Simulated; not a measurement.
# In2Tl2F8, r2SCAN: a self-consistent calculation at fixed positions

Program: an electronic-structure code (development build), plane waves with its own PAW datasets. The cell is a known structure type with other elements put in, at an estimated volume. It was generated, and needn't be a real material.

## Input

Lengths are in Å, energies in eV and positions fractional. Keys for the starting density, mixing and convergence are left out.

```yaml
crystal:
  lattice:
    - [5.63141, 0.0, 0.0]
    - [0.0, 6.31771, 0.0]
    - [-0.104396, 0.0, 5.292649]
  atoms:
    - { symbol: In, position: [0.25, 0.3175, 0.5] }
    - { symbol: In, position: [0.75, 0.6825, 0.5] }
    - { symbol: Tl, position: [0.25, 0.8221, 0.0] }
    - { symbol: Tl, position: [0.75, 0.1779, 0.0] }
    - { symbol: F, position: [0.901, 0.382, 0.26] }
    - { symbol: F, position: [0.599, 0.382, 0.74] }
    - { symbol: F, position: [0.099, 0.618, 0.74] }
    - { symbol: F, position: [0.401, 0.618, 0.26] }
    - { symbol: F, position: [0.438, 0.102, 0.217] }
    - { symbol: F, position: [0.062, 0.102, 0.783] }
    - { symbol: F, position: [0.562, 0.898, 0.783] }
    - { symbol: F, position: [0.938, 0.898, 0.217] }
kpoints:
  mp_grid: { grid: [3, 3, 4], shift: [0.5, 0.0, 0.0] }
magnetization:
  spin_polarized: false
scf:
  occupations: { method: fermi_dirac }
  lower_state_search: "off"
hamiltonian:
  pseudopotentials: { kind: paw }
  xc: r2scan
basis:
  ecutwfc: 500
```

## Result

- Free energy: -40617.9870 eV per cell, -3384.8323 eV per atom (its zero depends on the PAW datasets)
- Energy extrapolated to zero smearing: -40617.9488 eV per cell
- Valence electrons: 108
- k-points at the start of the run: 14
- Spin: not polarised

Electrons near each atom are the smooth valence density's integral over a sphere (radii in Å: In 1.40, Tl 1.40, F 0.96). The spheres may overlap, only waves up to 11 Å⁻¹ are summed, and the values aren't ionic charges.

| Atom | Electrons |
|---|---|
| In 1 | 11.23 |
| In 2 | 11.23 |
| Tl 3 | 11.41 |
| Tl 4 | 11.41 |
| F 5 | 6.74 |
| F 6 | 6.74 |
| F 7 | 6.74 |
| F 8 | 6.74 |
| F 9 | 6.73 |
| F 10 | 6.73 |
| F 11 | 6.73 |
| F 12 | 6.73 |

Long-wave Fourier components of the smooth valence density, as its integral over the cell times exp(-iG·r), in electrons:

| h k l | d, Å | Re | Im |
|---|---|---|---|
| 0 1 0 | 6.318 | 2.13 | 0.00 |
| 0 0 1 | 5.293 | 3.16 | 0.00 |
| 1 1 0 | 4.203 | 3.19 | 0.00 |
| 1 -1 0 | 4.203 | -3.19 | 0.00 |
| 0 1 1 | 4.057 | 20.5 | 0.00 |
| 0 1 -1 | 4.057 | 20.5 | 0.00 |
| 1 1 -1 | 3.315 | 26.9 | 0.00 |
| 1 -1 -1 | 3.315 | -26.9 | 0.00 |
| 1 1 1 | 3.268 | 26.3 | 0.00 |
| 1 -1 1 | 3.268 | -26.3 | 0.00 |
| 0 2 0 | 3.159 | -10.9 | 0.00 |
| 2 0 0 | 2.815 | -5.30 | 0.00 |
| 1 2 0 | 2.755 | 0.71 | 0.00 |
| 1 -2 0 | 2.755 | -0.71 | 0.00 |

This state isn't known to be the ground state.
